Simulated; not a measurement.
# Ga4Cl4Te4, r2SCAN: a self-consistent calculation at fixed positions

Program: an electronic-structure code (development build), plane waves with its own PAW datasets. The cell is a slab in vacuum. It was generated, and needn't be a real material.

## Input

Lengths are in Å, energies in eV and positions fractional. Keys for the starting density, mixing and convergence are left out.

```yaml
crystal:
  lattice:
    - [4.045271, 0.0, 0.0]
    - [-0.009844, -14.336485, 0.0]
    - [0.0, 0.0, 14.075079]
  atoms:
    - { symbol: Ga, position: [0.003114, 0.316373, 0.367215] }
    - { symbol: Ga, position: [0.996533, 0.683678, 0.351229] }
    - { symbol: Ga, position: [0.504988, 0.184638, 0.159771] }
    - { symbol: Ga, position: [0.504456, 0.812579, 0.145035] }
    - { symbol: Cl, position: [0.996944, 0.430399, 0.055897] }
    - { symbol: Cl, position: [0.002607, 0.572862, 0.249156] }
    - { symbol: Cl, position: [0.519616, 0.07028, 0.261231] }
    - { symbol: Cl, position: [0.481399, 0.92908, 0.043163] }
    - { symbol: Te, position: [0.003004, 0.152843, 0.049179] }
    - { symbol: Te, position: [0.002034, 0.842744, 0.253536] }
    - { symbol: Te, position: [0.519956, 0.343034, 0.257908] }
    - { symbol: Te, position: [0.508365, 0.656296, 0.052458] }
kpoints:
  mp_grid: { grid: [5, 2, 1], shift: [0.5, 0.0, 0.0] }
magnetization:
  spin_polarized: false
scf:
  occupations: { method: fermi_dirac }
  lower_state_search: "off"
hamiltonian:
  pseudopotentials: { kind: paw }
  xc: r2scan
basis:
  ecutwfc: 500
```

## Result

- Free energy: -47476.9388 eV per cell, -3956.4116 eV per atom (its zero depends on the PAW datasets)
- Energy extrapolated to zero smearing: -47476.7676 eV per cell
- Valence electrons: 144
- k-points at the start of the run: 6
- Spin: not polarised

Electrons near each atom are the smooth valence density's integral over a sphere (radii in Å: Ga 1.40, Cl 1.28, Te 1.40). The spheres may overlap, only waves up to 11 Å⁻¹ are summed, and the values aren't ionic charges.

| Atom | Electrons |
|---|---|
| Ga 1 | 11.81 |
| Ga 2 | 11.91 |
| Ga 3 | 12.16 |
| Ga 4 | 12.20 |
| Cl 5 | 6.02 |
| Cl 6 | 6.22 |
| Cl 7 | 6.25 |
| Cl 8 | 6.21 |
| Te 9 | 14.06 |
| Te 10 | 14.21 |
| Te 11 | 14.15 |
| Te 12 | 13.88 |

Long-wave Fourier components of the smooth valence density, as its integral over the cell times exp(-iG·r), in electrons:

| h k l | d, Å | Re | Im |
|---|---|---|---|
| 0 1 0 | 14.336 | -0.05 | 0.42 |
| 0 0 1 | 14.075 | 39.6 | -98.7 |
| 0 1 1 | 10.044 | 12.4 | 2.79 |
| 0 1 -1 | 10.044 | 11.6 | 2.23 |
| 0 2 0 | 7.168 | -38.2 | -0.59 |
| 0 0 2 | 7.037 | -20.4 | -20.5 |
| 0 2 1 | 6.388 | 8.08 | 13.2 |
| 0 2 -1 | 6.388 | -11.0 | -45.7 |
| 0 1 2 | 6.317 | 1.91 | -16.8 |
| 0 1 -2 | 6.317 | -2.81 | 16.1 |
| 0 2 2 | 5.022 | -1.15 | -22.9 |
| 0 2 -2 | 5.022 | 20.0 | -25.1 |
| 0 3 0 | 4.779 | 0.64 | -1.51 |
| 0 0 3 | 4.692 | 22.5 | -9.28 |

This state isn't known to be the ground state.
